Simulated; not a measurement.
# Sb2Ga2Se4, a composed functional: a self-consistent calculation at fixed positions

Program: an electronic-structure code (development build), plane waves with its own PAW datasets. The cell is disordered. It was generated, and needn't be a real material.

## Input

Lengths are in Å, energies in eV and positions fractional. Keys for the starting density, mixing and convergence are left out.

```yaml
crystal:
  lattice:
    - [6.38104, 1.103441, -0.008607]
    - [0.696558, 5.528203, -1.009623]
    - [-0.339618, -0.587444, 6.857834]
  atoms:
    - { symbol: Sb, position: [0.959158, 0.753093, 0.240408] }
    - { symbol: Sb, position: [0.167176, 0.38906, 0.542951] }
    - { symbol: Ga, position: [0.442862, 0.976094, 0.135598] }
    - { symbol: Ga, position: [0.58302, 0.945517, 0.563592] }
    - { symbol: Se, position: [0.378185, 0.444103, 0.976562] }
    - { symbol: Se, position: [0.711463, 0.379729, 0.329304] }
    - { symbol: Se, position: [0.742215, 0.55655, 0.802656] }
    - { symbol: Se, position: [0.890908, 0.051516, 0.90732] }
kpoints:
  mp_grid: { grid: [3, 4, 3], shift: [0.5, 0.5, 0.5] }
magnetization:
  spin_polarized: false
scf:
  occupations: { method: fermi_dirac, width: 0.1101 }
  lower_state_search: "off"
hamiltonian:
  pseudopotentials: { kind: paw }
  xc: { exchange: r2scan, correlation: pbesol }
basis:
  ecutwfc: 500
```

## Result

- Free energy: -42539.8254 eV per cell, -5317.4782 eV per atom (its zero depends on the PAW datasets)
- Energy extrapolated to zero smearing: -42539.7253 eV per cell
- Valence electrons: 120
- k-points at the start of the run: 18
- Spin: not polarised

Electrons near each atom are the smooth valence density's integral over a sphere (radii in Å: Sb 1.40, Ga 1.40, Se 1.40). The spheres may overlap, only waves up to 11 Å⁻¹ are summed, and the values aren't ionic charges.

| Atom | Electrons |
|---|---|
| Sb 1 | 12.74 |
| Sb 2 | 12.77 |
| Ga 3 | 11.52 |
| Ga 4 | 11.55 |
| Se 5 | 14.76 |
| Se 6 | 14.76 |
| Se 7 | 14.71 |
| Se 8 | 14.73 |

Long-wave Fourier components of the smooth valence density, as its integral over the cell times exp(-iG·r), in electrons:

| h k l | d, Å | Re | Im |
|---|---|---|---|
| 0 0 1 | 6.641 | 9.55 | -2.66 |
| 1 0 0 | 6.201 | -5.53 | 21.3 |
| 0 1 0 | 5.237 | -10.4 | -4.15 |
| 0 1 -1 | 4.756 | 1.07 | 8.23 |
| 1 1 0 | 4.707 | -8.02 | 8.74 |
| 1 0 1 | 4.563 | -6.23 | -0.70 |
| 1 0 -1 | 4.503 | 1.40 | -2.59 |
| 1 1 -1 | 4.322 | 16.4 | 9.70 |
| 0 1 1 | 3.674 | 7.33 | -1.51 |
| 1 -1 0 | 3.540 | 4.72 | -0.78 |
| 1 1 1 | 3.490 | 26.0 | 3.35 |
| 1 -1 1 | 3.393 | -2.85 | 13.5 |
| 0 0 2 | 3.321 | 4.38 | 8.65 |
| 0 1 -2 | 3.206 | -4.69 | 2.11 |

This state isn't known to be the ground state.
